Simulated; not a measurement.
# I2O8Rb2, r2SCAN: a self-consistent calculation at fixed positions

Program: an electronic-structure code (development build), plane waves with its own PAW datasets. The cell is strained, with displaced atoms. It was generated, and needn't be a real material.

## Input

Lengths are in Å, energies in eV and positions fractional. Keys for the starting density, mixing and convergence are left out.

```yaml
crystal:
  lattice:
    - [0.078755, 6.098327, -0.01444]
    - [5.792146, 0.078755, -0.123813]
    - [3.071836, 3.104447, -6.786258]
  atoms:
    - { symbol: I, position: [0.882047, 0.615767, 0.751034] }
    - { symbol: I, position: [0.135156, 0.377243, 0.251212] }
    - { symbol: O, position: [0.253221, 0.189326, 0.401092] }
    - { symbol: O, position: [0.675154, 0.325175, 0.899] }
    - { symbol: O, position: [0.837221, 0.428376, 0.395985] }
    - { symbol: O, position: [0.930129, 0.768454, 0.905333] }
    - { symbol: O, position: [0.735056, 0.82554, 0.594732] }
    - { symbol: O, position: [0.311198, 0.666893, 0.095759] }
    - { symbol: O, position: [0.170945, 0.583242, 0.59674] }
    - { symbol: O, position: [0.08426, 0.237887, 0.095867] }
    - { symbol: Rb, position: [0.374309, 0.111967, 0.756787] }
    - { symbol: Rb, position: [0.632142, 0.886556, 0.251619] }
kpoints:
  mp_grid: { grid: [3, 4, 3], shift: [0.0, 0.0, 0.5] }
magnetization:
  spin_polarized: false
scf:
  occupations: { method: fermi_dirac }
  lower_state_search: "off"
hamiltonian:
  pseudopotentials: { kind: paw }
  xc: r2scan
basis:
  ecutwfc: 500
```

## Result

- Free energy: -26147.7603 eV per cell, -2178.9800 eV per atom (its zero depends on the PAW datasets)
- Energy extrapolated to zero smearing: -26147.7603 eV per cell
- Valence electrons: 100
- k-points at the start of the run: 19
- Spin: not polarised

Electrons near each atom are the smooth valence density's integral over a sphere (radii in Å: I 1.40, O 0.95, Rb 1.40). The spheres may overlap, only waves up to 11 Å⁻¹ are summed, and the values aren't ionic charges.

| Atom | Electrons |
|---|---|
| I 1 | 16.29 |
| I 2 | 17.08 |
| O 3 | 5.89 |
| O 4 | 5.72 |
| O 5 | 5.68 |
| O 6 | 5.59 |
| O 7 | 5.64 |
| O 8 | 5.84 |
| O 9 | 5.72 |
| O 10 | 5.65 |
| Rb 11 | 7.46 |
| Rb 12 | 7.46 |

Long-wave Fourier components of the smooth valence density, as the integral over the cell of the density times exp(-iG·r), in electrons:

| h k l | d, Å | Re | Im |
|---|---|---|---|
| 0 0 1 | 6.713 | 0.39 | -0.23 |
| 1 0 1 | 5.559 | -18.9 | -0.51 |
| 1 0 0 | 5.543 | 20.0 | -1.61 |
| 0 1 1 | 5.396 | -18.3 | 0.00 |
| 0 1 0 | 5.236 | -19.0 | -0.38 |
| 1 1 1 | 4.254 | 2.23 | 1.54 |
| 1 -1 0 | 4.143 | -1.44 | 0.49 |
| 1 1 2 | 3.648 | 36.0 | -0.80 |
| 1 0 2 | 3.614 | -16.7 | 0.26 |
| 0 1 2 | 3.614 | 18.1 | 0.91 |
| 1 0 -1 | 3.601 | 17.0 | -0.56 |
| 1 -1 -1 | 3.569 | -36.3 | 1.09 |
| 1 1 0 | 3.540 | -35.3 | 1.83 |
| 1 -1 1 | 3.484 | 34.1 | -3.29 |

This state isn't known to be the ground state.
